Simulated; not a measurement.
# BaN, PBEsol: a self-consistent calculation at fixed positions

Program: an electronic-structure code (development build), plane waves with its own PAW datasets. The cell is a known structure type with other elements put in, then strained and with its atoms displaced. It was generated, and needn't be a real material.

## Input

Lengths are in Å, energies in eV and positions fractional. Keys for the starting density, mixing and convergence are left out.

```yaml
crystal:
  lattice:
    - [-0.009014, 2.661831, 2.556228]
    - [2.72373, -0.095794, 2.643008]
    - [2.664043, 2.688924, -0.036107]
  atoms:
    - { symbol: Ba, position: [0.481352, 0.492383, 0.450513] }
    - { symbol: "N", position: [0.028261, 0.026138, 0.020203] }
kpoints:
  mp_grid: { grid: [6, 6, 6], shift: [0.5, 0.0, 0.0] }
magnetization:
  spin_polarized: false
scf:
  occupations: { method: gaussian, width: 0.0318 }
  lower_state_search: "off"
hamiltonian:
  pseudopotentials: { kind: paw }
  xc: pbesol
basis:
  ecutwfc: 420
```

## Result

- Free energy: -6240.8610 eV per cell, -3120.4305 eV per atom (its zero depends on the PAW datasets)
- Energy extrapolated to zero smearing: -6240.8603 eV per cell
- Valence electrons: 15
- k-points at the start of the run: 108
- Spin: not polarised

Electrons near each atom are the smooth valence density's integral over a sphere (radii in Å: Ba 1.40, N 1.02). The spheres may overlap, only waves up to 11 Å⁻¹ are summed, and the values aren't ionic charges.

| Atom | Electrons |
|---|---|
| Ba 1 | 7.58 |
| N 2 | 4.64 |

Long-wave Fourier components of the smooth valence density, as its integral over the cell times exp(-iG·r), in electrons:

| h k l | d, Å | Re | Im |
|---|---|---|---|
| 0 1 0 | 3.186 | -0.24 | -0.77 |
| 0 0 1 | 3.094 | 0.05 | -1.56 |
| 1 0 0 | 3.050 | -0.09 | -1.03 |
| 1 1 1 | 3.039 | -0.05 | -3.19 |
| 1 0 1 | 2.720 | 5.59 | 0.20 |
| 0 1 1 | 2.697 | 5.60 | 0.05 |
| 1 1 0 | 2.615 | 5.40 | -0.62 |
| 1 -1 0 | 1.940 | 2.61 | 0.03 |
| 0 1 -1 | 1.930 | 2.56 | -0.26 |
| 1 2 1 | 1.895 | 1.97 | -0.74 |
| 1 1 2 | 1.892 | 1.89 | -0.56 |
| 1 0 -1 | 1.861 | 2.25 | -0.19 |
| 2 1 1 | 1.844 | 1.74 | -0.74 |
| 1 -1 1 | 1.669 | 1.18 | -0.31 |

This state isn't known to be the ground state.
